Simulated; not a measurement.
# Th2Te2, HSE06: a self-consistent calculation at fixed positions

Program: an electronic-structure code (development build), plane waves with its own PAW datasets. The cell is a crystal's, with a point defect. It was generated, and needn't be a real material.

## Input

Lengths are in Å, energies in eV and positions fractional. Keys for the starting density, mixing and convergence are left out.

```yaml
crystal:
  lattice:
    - [3.906887, -0.08308, -3.897938]
    - [-0.022115, 3.914884, 0.060965]
    - [3.938723, 0.03885, 3.929775]
  atoms:
    - { symbol: Th, position: [0.996145, 0.000748, 0.978807] }
    - { symbol: Te, position: [0.500579, 0.98219, 0.501832] }
    - { symbol: Th, position: [0.009374, 0.532755, 0.492666] }
    - { symbol: Te, position: [0.509984, 0.499743, 0.007257] }
kpoints:
  mp_grid: { grid: [2, 3, 2], shift: [0, 0, 0] }
magnetization:
  spin_polarized: false
scf:
  occupations: { method: fermi_dirac, width: 0.0106 }
hamiltonian:
  pseudopotentials: { kind: paw }
  xc: hse06
basis:
  ecutwfc: 420
```

## Result

The hybrid ran on the mesh above. Its free energy and density were then corrected to a 3×5×3 mesh, by adding the change that a PBE run showed between the two meshes.

- Free energy: -40442.6059 eV per cell, -10110.6515 eV per atom (its zero depends on the PAW datasets)
- Valence electrons: 56
- k-points at the start of the run: 8
- Spin: not polarised

Electrons near each atom are the smooth valence density's integral over a sphere (radii in Å: Th 1.40, Te 1.40). The spheres may overlap, only waves up to 11 Å⁻¹ are summed, and the values aren't ionic charges.

| Atom | Electrons |
|---|---|
| Th 1 | 8.55 |
| Te 2 | 14.11 |
| Th 3 | 8.55 |
| Te 4 | 14.10 |

Long-wave Fourier components of the smooth valence density, as its integral over the cell times exp(-iG·r), in electrons:

| h k l | d, Å | Re | Im |
|---|---|---|---|
| 0 0 1 | 5.563 | -0.08 | 0.27 |
| 1 0 0 | 5.517 | -10.2 | 0.61 |
| 1 0 1 | 3.922 | -0.01 | 2.10 |
| 0 1 0 | 3.913 | 0.06 | 2.47 |
| 1 0 -1 | 3.912 | 0.00 | 0.29 |
| 1 -1 0 | 3.238 | 0.09 | -0.02 |
| 0 1 1 | 3.222 | -11.5 | -0.73 |
| 0 1 -1 | 3.180 | -11.6 | -3.28 |
| 1 1 0 | 3.147 | 0.19 | -0.46 |
| 1 -1 -1 | 2.811 | 23.9 | -1.08 |
| 1 -1 1 | 2.786 | 23.5 | -0.95 |
| 0 0 2 | 2.782 | 23.5 | 0.09 |
| 2 0 0 | 2.759 | 23.8 | -1.37 |
| 1 1 1 | 2.755 | 23.1 | -0.28 |

This state isn't known to be the ground state.
